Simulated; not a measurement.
# Cl, r2SCAN: a self-consistent calculation at fixed positions

Program: an electronic-structure code (development build), plane waves with its own PAW datasets. The system is an isolated atom, molecule or cluster in a periodic box.

## Input

Lengths are in Å, energies in eV and positions fractional. Keys for the starting density, mixing and convergence are left out.

```yaml
crystal:
  lattice:
    - [8.882518, 0.0, 0.0]
    - [0.0, 9.381918, 0.0]
    - [0.0, 0.0, 8.379896]
  atoms:
    - { symbol: Cl, position: [0.379864, 0.58224, 0.312771] }
kpoints:
  mp_grid: { grid: [1, 1, 1], shift: [0.0, 0.0, 0.0] }
magnetization:
  spin_polarized: false
scf:
  occupations: { method: fermi_dirac }
  lower_state_search: "off"
hamiltonian:
  pseudopotentials: { kind: paw }
  xc: r2scan
basis:
  ecutwfc: 500
```

## Result

- Free energy: -1081.8341 eV per cell, -1081.8341 eV per atom (its zero depends on the PAW datasets)
- Energy extrapolated to zero smearing: -1081.6989 eV per cell
- Valence electrons: 7
- k-points at the start of the run: 1
- Spin: not polarised

Electrons near each atom are the smooth valence density's integral over a sphere (radii in Å: Cl 1.28). The spheres may overlap, only waves up to 11 Å⁻¹ are summed, and the values aren't ionic charges.

| Atom | Electrons |
|---|---|
| Cl 1 | 5.83 |

Long-wave Fourier components of the smooth valence density, as its integral over the cell times exp(-iG·r), in electrons:

| h k l | d, Å | Re | Im |
|---|---|---|---|
| 0 1 0 | 9.382 | -5.64 | 3.20 |
| 1 0 0 | 8.883 | -4.68 | -4.40 |
| 0 0 1 | 8.380 | -2.44 | -5.87 |
| 1 1 0 | 6.450 | 5.79 | 1.40 |
| 1 -1 0 | 6.450 | 1.76 | 5.69 |
| 0 1 1 | 6.250 | 4.66 | 3.61 |
| 0 1 -1 | 6.250 | -0.72 | -5.85 |
| 1 0 1 | 6.095 | -2.06 | 5.47 |
| 1 0 -1 | 6.095 | 5.33 | -2.39 |
| 1 1 1 | 5.111 | -0.84 | -5.35 |
| 1 1 -1 | 5.111 | -3.21 | 4.37 |
| 1 -1 1 | 5.111 | 4.17 | -3.47 |
| 1 -1 -1 | 5.111 | -5.39 | -0.52 |
| 0 2 0 | 4.691 | 2.65 | -4.44 |

This state isn't known to be the ground state.
